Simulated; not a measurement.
# AuSK3, PBE: a self-consistent calculation at fixed positions

Program: an electronic-structure code (development build), plane waves with its own PAW datasets. The cell is a known structure type with other elements put in, at an estimated volume. It was generated, and needn't be a real material.

## Input

Lengths are in Å, energies in eV and positions fractional. Keys for the starting density, mixing and convergence are left out.

```yaml
crystal:
  lattice:
    - [5.424099, 0.0, 0.0]
    - [0.0, 5.424099, 0.0]
    - [0.0, 0.0, 5.424099]
  atoms:
    - { symbol: Au, position: [0.0, 0.0, 0.0] }
    - { symbol: S, position: [0.5, 0.5, 0.5] }
    - { symbol: K, position: [0.5, 0.5, 0.0] }
    - { symbol: K, position: [0.0, 0.5, 0.5] }
    - { symbol: K, position: [0.5, 0.0, 0.5] }
kpoints:
  mp_grid: { grid: [4, 4, 4], shift: [0.5, 0.5, 0.5] }
magnetization:
  spin_polarized: false
scf:
  occupations: { method: gaussian, width: 0.0117 }
  lower_state_search: "off"
hamiltonian:
  pseudopotentials: { kind: paw }
  xc: pbe
basis:
  ecutwfc: 420
```

## Result

- Free energy: -18667.0002 eV per cell, -3733.4000 eV per atom (its zero depends on the PAW datasets)
- Energy extrapolated to zero smearing: -18667.0002 eV per cell
- Valence electrons: 52
- k-points at the start of the run: 4
- Spin: not polarised

Electrons near each atom are the smooth valence density's integral over a sphere (radii in Å: Au 1.40, S 1.32, K 1.40). The spheres may overlap, only waves up to 11 Å⁻¹ are summed, and the values aren't ionic charges.

| Atom | Electrons |
|---|---|
| Au 1 | 17.75 |
| S 2 | 5.51 |
| K 3 | 7.95 |
| K 4 | 7.95 |
| K 5 | 7.95 |

Long-wave Fourier components of the smooth valence density, as its integral over the cell times exp(-iG·r), in electrons:

| h k l | d, Å | Re | Im |
|---|---|---|---|
| 0 0 1 | 5.424 | 4.06 | 0.00 |
| 0 1 0 | 5.424 | 4.06 | 0.00 |
| 1 0 0 | 5.424 | 4.06 | 0.00 |
| 0 1 1 | 3.835 | 12.0 | 0.00 |
| 0 1 -1 | 3.835 | 12.0 | 0.00 |
| 1 0 1 | 3.835 | 12.0 | 0.00 |
| 1 0 -1 | 3.835 | 12.0 | 0.00 |
| 1 1 0 | 3.835 | 12.0 | 0.00 |
| 1 -1 0 | 3.835 | 12.0 | 0.00 |
| 1 1 1 | 3.132 | 25.1 | 0.00 |
| 1 1 -1 | 3.132 | 25.1 | 0.00 |
| 1 -1 1 | 3.132 | 25.1 | 0.00 |
| 1 -1 -1 | 3.132 | 25.1 | 0.00 |
| 0 0 2 | 2.712 | 26.6 | 0.00 |

This state isn't known to be the ground state.
